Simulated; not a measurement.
# Bi4, LDA: a self-consistent calculation at fixed positions

Program: an electronic-structure code (development build), plane waves with its own PAW datasets. The cell is a known structure type with other elements put in, then strained and with its atoms displaced. It was generated, and needn't be a real material.

## Input

Lengths are in Å, energies in eV and positions fractional. Keys for the starting density, mixing and convergence are left out.

```yaml
crystal:
  lattice:
    - [0.004434, 3.510731, 3.508873]
    - [3.508626, -0.004141, 3.517448]
    - [3.503685, 3.514365, 0.0008]
  atoms:
    - { symbol: Bi, position: [0.018815, 0.997652, 0.985895] }
    - { symbol: Bi, position: [0.501637, 0.001141, 0.999527] }
    - { symbol: Bi, position: [0.998551, 0.997706, 0.49634] }
    - { symbol: Bi, position: [0.993515, 0.504642, 0.006108] }
kpoints:
  mp_grid: { grid: [5, 5, 5], shift: [0.5, 0.5, 0.0] }
magnetization:
  spin_polarized: false
scf:
  occupations: { method: gaussian, width: 0.0336 }
  lower_state_search: "off"
hamiltonian:
  pseudopotentials: { kind: paw }
  xc: lda
basis:
  ecutwfc: 420
```

## Result

- Free energy: -48318.4920 eV per cell, -12079.6230 eV per atom (its zero depends on the PAW datasets)
- Energy extrapolated to zero smearing: -48318.4917 eV per cell
- Valence electrons: 60
- k-points at the start of the run: 63
- Spin: not polarised

Electrons near each atom are the smooth valence density's integral over a sphere (radii in Å: Bi 1.40). The spheres may overlap, only waves up to 11 Å⁻¹ are summed, and the values aren't ionic charges.

| Atom | Electrons |
|---|---|
| Bi 1 | 14.14 |
| Bi 2 | 14.15 |
| Bi 3 | 14.13 |
| Bi 4 | 14.13 |

Long-wave Fourier components of the smooth valence density, as its integral over the cell times exp(-iG·r), in electrons:

| h k l | d, Å | Re | Im |
|---|---|---|---|
| 0 1 0 | 4.060 | 20.6 | 0.52 |
| 1 1 1 | 4.054 | -20.5 | -0.20 |
| 0 0 1 | 4.053 | 20.5 | 0.31 |
| 1 0 0 | 4.047 | 20.5 | -0.59 |
| 1 0 1 | 3.515 | 0.00 | -0.47 |
| 1 1 0 | 3.513 | -0.05 | -0.68 |
| 0 1 1 | 3.504 | -0.02 | 1.17 |
| 0 1 -1 | 2.487 | -0.01 | -0.53 |
| 1 2 1 | 2.484 | 0.00 | -0.59 |
| 2 1 1 | 2.482 | -0.05 | -1.42 |
| 1 -1 0 | 2.482 | -0.02 | -1.28 |
| 1 1 2 | 2.481 | -0.03 | 1.38 |
| 1 0 -1 | 2.478 | -0.15 | -0.62 |
| 1 2 0 | 2.121 | 9.66 | -0.22 |

This state isn't known to be the ground state.
